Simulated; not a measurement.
# Mn2Ti2O6, a composed functional: a self-consistent calculation at fixed positions

Program: an electronic-structure code (development build), plane waves with its own PAW datasets. The cell is a slab in vacuum. It was generated, and needn't be a real material.

## Input

Lengths are in Å, energies in eV and positions fractional. Keys for the starting density, mixing and convergence are left out.

```yaml
crystal:
  lattice:
    - [5.194436, 0.0, 0.0]
    - [-2.878532, -4.831491, 0.0]
    - [0.0, 0.0, 12.016619]
  atoms:
    - { symbol: Mn, position: [0.043714, 0.010585, 0.236826], spin: 4.5 }
    - { symbol: Mn, position: [0.732581, 0.373032, 0.058039], spin: 4.5 }
    - { symbol: Ti, position: [0.664579, 0.265686, 0.345516], spin: 1.0 }
    - { symbol: Ti, position: [0.335121, 0.606081, 0.158121], spin: 1.0 }
    - { symbol: O, position: [0.053966, 0.245744, 0.07265], spin: 0.0 }
    - { symbol: O, position: [0.513511, 0.356122, 0.212304], spin: 0.0 }
    - { symbol: O, position: [0.056446, 0.424854, 0.296144], spin: 0.0 }
    - { symbol: O, position: [0.111357, 0.77829, 0.111218], spin: 0.0 }
    - { symbol: O, position: [0.595144, 0.894317, 0.258817], spin: 0.0 }
    - { symbol: O, position: [0.601747, 0.702565, 0.027038], spin: 0.0 }
kpoints:
  mp_grid: { grid: [4, 4, 1], shift: [0.0, 0.5, 0.0] }
magnetization:
  spin_polarized: true
scf:
  occupations: { method: fermi_dirac }
hamiltonian:
  pseudopotentials: { kind: paw }
  xc: { exchange: { rpbe: 0.44, rpw86: 0.56 }, correlation: lyp }
basis:
  ecutwfc: 420
```

## Result

- Free energy: -16293.3546 eV per cell, -1629.3355 eV per atom (its zero depends on the PAW datasets)
- Energy extrapolated to zero smearing: -16293.2706 eV per cell
- Valence electrons: 90
- k-points at the start of the run: 8
- Spin: collinear
- Total spin moment of the cell: about 0.1 μB

Electrons near each atom are the smooth valence density's integral over a sphere (radii in Å: Mn 1.40, Ti 1.40, O 0.95). The spheres may overlap, only waves up to 11 Å⁻¹ are summed, and the values aren't ionic charges. The spin moments are the program's own, from other spheres that don't overlap.

| Atom | Electrons | Spin moment, μB |
|---|---|---|
| Mn 1 | 13.99 | -3.76 |
| Mn 2 | 13.82 | 3.76 |
| Ti 3 | 11.12 | 0.38 |
| Ti 4 | 11.60 | 0.02 |
| O 5 | 5.52 | -0.16 |
| O 6 | 5.68 | -0.02 |
| O 7 | 5.64 | -0.06 |
| O 8 | 5.60 | -0.03 |
| O 9 | 5.66 | -0.06 |
| O 10 | 5.46 | -0.25 |

Long-wave Fourier components of the smooth valence density, as its integral over the cell times exp(-iG·r), in electrons:

| h k l | d, Å | Re | Im |
|---|---|---|---|
| 0 0 1 | 12.017 | 29.9 | -63.4 |
| 0 0 2 | 6.008 | -16.7 | -21.7 |
| 0 1 0 | 4.832 | -8.93 | -11.4 |
| 1 -1 0 | 4.684 | -3.00 | 0.01 |
| 0 1 1 | 4.483 | -18.5 | 4.55 |
| 0 1 -1 | 4.483 | -2.63 | 3.05 |
| 1 0 0 | 4.463 | 1.47 | 8.26 |
| 1 -1 1 | 4.364 | 4.55 | 0.89 |
| 1 -1 -1 | 4.364 | 1.55 | 0.19 |
| 1 0 1 | 4.183 | 1.03 | -1.15 |
| 1 0 -1 | 4.183 | 0.72 | 4.76 |
| 0 0 3 | 4.005 | 6.93 | -1.89 |
| 0 1 2 | 3.765 | -4.60 | 7.95 |
| 0 1 -2 | 3.765 | -21.3 | -7.16 |

This state isn't known to be the ground state.
